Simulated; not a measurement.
# Cu2Y2B2, a composed functional: a self-consistent calculation at fixed positions

Program: an electronic-structure code (development build), plane waves with its own PAW datasets. The cell is a known structure type with other elements put in, at an estimated volume. It was generated, and needn't be a real material.

## Input

Lengths are in Å, energies in eV and positions fractional. Keys for the starting density, mixing and convergence are left out.

```yaml
crystal:
  lattice:
    - [3.891948, 0.0, 0.0]
    - [-1.945974, 3.370528, 0.0]
    - [0.0, 0.0, 6.989927]
  atoms:
    - { symbol: Cu, position: [0.3333, 0.6667, 0.25] }
    - { symbol: Cu, position: [0.6666, 0.3333, 0.75] }
    - { symbol: "Y", position: [0.0, 0.0, 0.0] }
    - { symbol: "Y", position: [0.0, 0.0, 0.5] }
    - { symbol: B, position: [0.3333, 0.6667, 0.75] }
    - { symbol: B, position: [0.6666, 0.3333, 0.25] }
kpoints:
  mp_grid: { grid: [3, 3, 2], shift: [0, 0, 0] }
magnetization:
  spin_polarized: false
scf:
  occupations: { method: fermi_dirac }
hamiltonian:
  pseudopotentials: { kind: paw }
  xc:
    exchange: hjs_pbesol
    correlation: pbesol
    exx: { coeff: 0.216, omega: 0.222 }
basis:
  ecutwfc: 420
```

## Result

The hybrid ran on the mesh above. Its free energy and density were then corrected to a 5×5×3 mesh, by adding the change that a PBEsol run showed between the two meshes.

- Free energy: -21121.7623 eV per cell, -3520.2937 eV per atom (its zero depends on the PAW datasets)
- Valence electrons: 66
- k-points at the start of the run: 8
- Spin: not polarised

Electrons near each atom are the smooth valence density's integral over a sphere (radii in Å: Cu 1.40, Y 1.40, B 1.15). The spheres may overlap, only waves up to 11 Å⁻¹ are summed, and the values aren't ionic charges.

| Atom | Electrons |
|---|---|
| Cu 1 | 18.85 |
| Cu 2 | 18.85 |
| Y 3 | 8.85 |
| Y 4 | 8.85 |
| B 5 | 2.61 |
| B 6 | 2.61 |

Long-wave Fourier components of the smooth valence density, as its integral over the cell times exp(-iG·r), in electrons:

| h k l | d, Å | Re | Im |
|---|---|---|---|
| 0 0 2 | 3.495 | -22.2 | 0.00 |
| 0 1 0 | 3.370 | -5.09 | 0.00 |
| 1 0 0 | 3.370 | -5.10 | -0.01 |
| 1 -1 0 | 3.370 | -5.10 | -0.01 |
| 0 1 1 | 3.036 | 23.0 | 0.00 |
| 0 1 -1 | 3.036 | -23.0 | 0.00 |
| 1 0 1 | 3.036 | -23.0 | -0.01 |
| 1 0 -1 | 3.036 | 23.0 | 0.01 |
| 1 -1 1 | 3.036 | 23.0 | 0.01 |
| 1 -1 -1 | 3.036 | -23.0 | -0.01 |
| 0 1 2 | 2.426 | 21.8 | 0.00 |
| 0 1 -2 | 2.426 | 21.8 | 0.00 |
| 1 0 2 | 2.426 | 21.7 | 0.00 |
| 1 0 -2 | 2.426 | 21.7 | 0.00 |

This state isn't known to be the ground state.
